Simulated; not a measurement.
# Cu2Bi3Zn2P4, PBE: a self-consistent calculation at fixed positions

Program: an electronic-structure code (development build), plane waves with its own PAW datasets. The cell is a known structure type with other elements put in, then strained and with its atoms displaced. It was generated, and needn't be a real material.

## Input

Lengths are in Å, energies in eV and positions fractional. Keys for the starting density, mixing and convergence are left out.

```yaml
crystal:
  lattice:
    - [4.157544, -0.011046, 0.009355]
    - [-2.088338, 3.638673, -0.006767]
    - [0.034287, -0.008843, 15.231302]
  atoms:
    - { symbol: Cu, position: [0.303862, 0.633029, 0.136576] }
    - { symbol: Cu, position: [0.660909, 0.340699, 0.850321] }
    - { symbol: Bi, position: [0.964859, 0.021272, 0.000146] }
    - { symbol: Zn, position: [0.359075, 0.663702, 0.558175] }
    - { symbol: Zn, position: [0.698529, 0.350778, 0.452558] }
    - { symbol: Bi, position: [0.021278, 0.988015, 0.270935] }
    - { symbol: Bi, position: [0.065304, 0.00321, 0.729644] }
    - { symbol: P, position: [0.354038, 0.664766, 0.861734] }
    - { symbol: P, position: [0.646917, 0.36349, 0.13844] }
    - { symbol: P, position: [0.32265, 0.637795, 0.392187] }
    - { symbol: P, position: [0.645912, 0.290604, 0.620019] }
kpoints:
  mp_grid: { grid: [5, 5, 2], shift: [0.0, 0.0, 0.5] }
magnetization:
  spin_polarized: false
scf:
  occupations: { method: fermi_dirac }
  lower_state_search: "off"
hamiltonian:
  pseudopotentials: { kind: paw }
  xc: pbe
basis:
  ecutwfc: 420
```

## Result

- Free energy: -60099.4564 eV per cell, -5463.5869 eV per atom (its zero depends on the PAW datasets)
- Energy extrapolated to zero smearing: -60099.3975 eV per cell
- Valence electrons: 127
- k-points at the start of the run: 25
- Spin: not polarised

Electrons near each atom are the smooth valence density's integral over a sphere (radii in Å: Cu 1.40, Bi 1.40, Zn 1.40, P 1.39). The spheres may overlap, only waves up to 11 Å⁻¹ are summed, and the values aren't ionic charges.

| Atom | Electrons |
|---|---|
| Cu 1 | 18.65 |
| Cu 2 | 18.61 |
| Bi 3 | 12.64 |
| Zn 4 | 11.22 |
| Zn 5 | 11.21 |
| Bi 6 | 12.66 |
| Bi 7 | 12.72 |
| P 8 | 4.44 |
| P 9 | 4.47 |
| P 10 | 4.45 |
| P 11 | 4.51 |

Long-wave Fourier components of the smooth valence density, as its integral over the cell times exp(-iG·r), in electrons:

| h k l | d, Å | Re | Im |
|---|---|---|---|
| 0 0 1 | 15.231 | 10.8 | 1.98 |
| 0 0 2 | 7.616 | -3.19 | -1.87 |
| 0 0 3 | 5.077 | -23.8 | -3.20 |
| 0 0 4 | 3.808 | -7.19 | -4.66 |
| 0 1 0 | 3.633 | -6.38 | -2.12 |
| 1 -1 0 | 3.617 | 0.00 | -1.29 |
| 1 0 0 | 3.600 | -1.01 | -3.08 |
| 0 1 -1 | 3.535 | -10.7 | -3.17 |
| 0 1 1 | 3.533 | 19.4 | 0.58 |
| 1 -1 1 | 3.522 | 23.6 | 2.72 |
| 1 -1 -1 | 3.515 | -10.9 | 3.68 |
| 1 0 1 | 3.506 | -7.44 | -5.56 |
| 1 0 -1 | 3.501 | 20.6 | 4.40 |
| 0 1 -2 | 3.280 | -36.7 | -1.30 |

This state isn't known to be the ground state.
